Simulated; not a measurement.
# Ga2Na2Sb4K4, a composed functional: a self-consistent calculation at fixed positions

Program: an electronic-structure code (development build), plane waves with its own PAW datasets. The cell is a known structure type with other elements put in, at an estimated volume, with no exact symmetry. It was generated, and needn't be a real material.

## Input

Lengths are in Å, energies in eV and positions fractional. Keys for the starting density, mixing and convergence are left out.

```yaml
crystal:
  lattice:
    - [-0.12786971, 0.15589711, 6.79198757]
    - [7.2594412, 0.00344954, -0.13210484]
    - [3.69743484, 7.88041704, -3.28559286]
  atoms:
    - { symbol: Ga, position: [0.765274, 0.47579, 0.022006] }
    - { symbol: Ga, position: [0.221494, 0.500004, 0.00904] }
    - { symbol: Na, position: [0.260402, 0.985546, 0.016166] }
    - { symbol: Na, position: [0.771331, 0.996765, 0.989637] }
    - { symbol: Sb, position: [0.606554, 0.616824, 0.184073] }
    - { symbol: Sb, position: [0.417373, 0.378067, 0.809508] }
    - { symbol: Sb, position: [0.897568, 0.786938, 0.817046] }
    - { symbol: Sb, position: [0.067282, 0.21952, 0.151096] }
    - { symbol: K, position: [0.826516, 0.446176, 0.641255] }
    - { symbol: K, position: [0.195916, 0.587419, 0.363628] }
    - { symbol: K, position: [0.68114, 0.077677, 0.345068] }
    - { symbol: K, position: [0.338002, 0.925337, 0.640338] }
kpoints:
  mp_grid: { grid: [3, 3, 3], shift: [0.0, 0.5, 0.0] }
magnetization:
  spin_polarized: false
scf:
  occupations: { method: fermi_dirac }
  lower_state_search: "off"
hamiltonian:
  pseudopotentials: { kind: paw }
  xc: { exchange: pbe, correlation: pbe }
basis:
  ecutwfc: 420
```

## Result

- Free energy: -42631.7507 eV per cell, -3552.6459 eV per atom (its zero depends on the PAW datasets)
- Energy extrapolated to zero smearing: -42631.7420 eV per cell
- Valence electrons: 140
- k-points at the start of the run: 14
- Spin: not polarised

Electrons near each atom are the smooth valence density's integral over a sphere (radii in Å: Ga 1.40, Na 1.40, Sb 1.40, K 1.40). The spheres may overlap, only waves up to 11 Å⁻¹ are summed, and the values aren't ionic charges.

| Atom | Electrons |
|---|---|
| Ga 1 | 12.17 |
| Ga 2 | 12.08 |
| Na 3 | 8.32 |
| Na 4 | 8.38 |
| Sb 5 | 13.18 |
| Sb 6 | 13.14 |
| Sb 7 | 13.24 |
| Sb 8 | 13.41 |
| K 9 | 7.84 |
| K 10 | 7.83 |
| K 11 | 7.82 |
| K 12 | 7.82 |

Long-wave Fourier components of the smooth valence density, as the integral over the cell of the density times exp(-iG·r), in electrons:

| h k l | d, Å | Re | Im |
|---|---|---|---|
| 0 0 1 | 7.950 | 45.5 | -1.25 |
| 0 1 1 | 6.606 | -17.6 | -2.29 |
| 0 1 0 | 6.595 | -21.3 | 0.00 |
| 1 0 0 | 6.344 | 3.38 | 4.27 |
| 1 0 -1 | 6.140 | 5.45 | 2.75 |
| 1 -1 -1 | 5.049 | -3.83 | -1.32 |
| 1 1 0 | 4.866 | -2.15 | -1.27 |
| 1 -1 0 | 4.326 | 13.2 | 0.29 |
| 0 1 2 | 4.285 | -5.39 | 0.94 |
| 0 1 -1 | 4.275 | -3.63 | -5.23 |
| 1 0 1 | 4.271 | 7.76 | 0.42 |
| 1 1 1 | 4.214 | -22.9 | -5.53 |
| 1 -1 -2 | 4.202 | -20.8 | 2.40 |
| 1 1 -1 | 4.089 | 18.8 | 0.73 |

This state isn't known to be the ground state.
